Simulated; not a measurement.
# N2Nb2V4P4, a composed functional: a self-consistent calculation at fixed positions

Program: an electronic-structure code (development build), plane waves with its own PAW datasets. The cell is a stack of two films. It was generated, and needn't be a real material.

## Input

Lengths are in Å, energies in eV and positions fractional. Keys for the starting density, mixing and convergence are left out.

```yaml
crystal:
  lattice:
    - [4.028642, 0.006998, 0.03064]
    - [1.497136, -3.13554, -0.035003]
    - [0.133992, 0.266181, 17.65657]
  atoms:
    - { symbol: "N", position: [0.988787, 0.025931, 0.053024] }
    - { symbol: "N", position: [0.350017, 0.367306, 0.167043] }
    - { symbol: Nb, position: [0.298876, 0.418026, 0.041338] }
    - { symbol: Nb, position: [0.811969, 0.61638, 0.141462] }
    - { symbol: V, position: [0.508088, 0.637642, 0.31381] }
    - { symbol: V, position: [0.815228, 0.978912, 0.509064] }
    - { symbol: V, position: [0.170852, 0.251502, 0.67998] }
    - { symbol: V, position: [0.498795, 0.625993, 0.882319] }
    - { symbol: P, position: [0.781454, 0.951383, 0.350936] }
    - { symbol: P, position: [0.148297, 0.273668, 0.54457] }
    - { symbol: P, position: [0.526423, 0.62104, 0.74508] }
    - { symbol: P, position: [0.810842, 0.991858, 0.915794] }
kpoints:
  mp_grid: { grid: [5, 6, 1], shift: [0.5, 0.5, 0.0] }
magnetization:
  spin_polarized: false
scf:
  occupations: { method: fermi_dirac }
  lower_state_search: "off"
hamiltonian:
  pseudopotentials: { kind: paw }
  xc: { exchange: { rpbe: 0.24, b88: 0.76 }, correlation: pbe }
basis:
  ecutwfc: 420
```

## Result

- Free energy: -24604.8497 eV per cell, -2050.4041 eV per atom (its zero depends on the PAW datasets)
- Energy extrapolated to zero smearing: -24604.5645 eV per cell
- Valence electrons: 108
- k-points at the start of the run: 15
- Spin: not polarised

Electrons near each atom are the smooth valence density's integral over a sphere (radii in Å: N 1.02, Nb 1.40, V 1.40, P 1.39). The spheres may overlap, only waves up to 11 Å⁻¹ are summed, and the values aren't ionic charges.

| Atom | Electrons |
|---|---|
| N 1 | 4.90 |
| N 2 | 4.78 |
| Nb 3 | 11.67 |
| Nb 4 | 11.44 |
| V 5 | 12.39 |
| V 6 | 12.22 |
| V 7 | 11.94 |
| V 8 | 12.49 |
| P 9 | 5.08 |
| P 10 | 4.96 |
| P 11 | 4.54 |
| P 12 | 4.90 |

Long-wave Fourier components of the smooth valence density, as its integral over the cell times exp(-iG·r), in electrons:

| h k l | d, Å | Re | Im |
|---|---|---|---|
| 0 0 1 | 17.649 | 10.1 | -5.14 |
| 0 0 2 | 8.825 | 6.38 | -8.95 |
| 0 0 3 | 5.883 | 0.89 | -2.32 |
| 0 0 4 | 4.412 | -7.12 | -7.00 |
| 1 0 0 | 3.638 | -7.92 | 0.95 |
| 1 0 1 | 3.582 | 1.80 | -3.34 |
| 1 0 -1 | 3.544 | -17.0 | -10.2 |
| 0 0 5 | 3.530 | -33.9 | 4.20 |
| 1 0 2 | 3.395 | 1.69 | -15.6 |
| 1 0 -2 | 3.332 | 20.7 | 25.8 |
| 0 1 0 | 3.137 | -11.5 | 3.34 |
| 1 1 0 | 3.133 | 0.73 | -0.43 |
| 1 0 3 | 3.131 | -7.62 | -28.7 |
| 0 1 -1 | 3.105 | -26.3 | -2.37 |

This state isn't known to be the ground state.
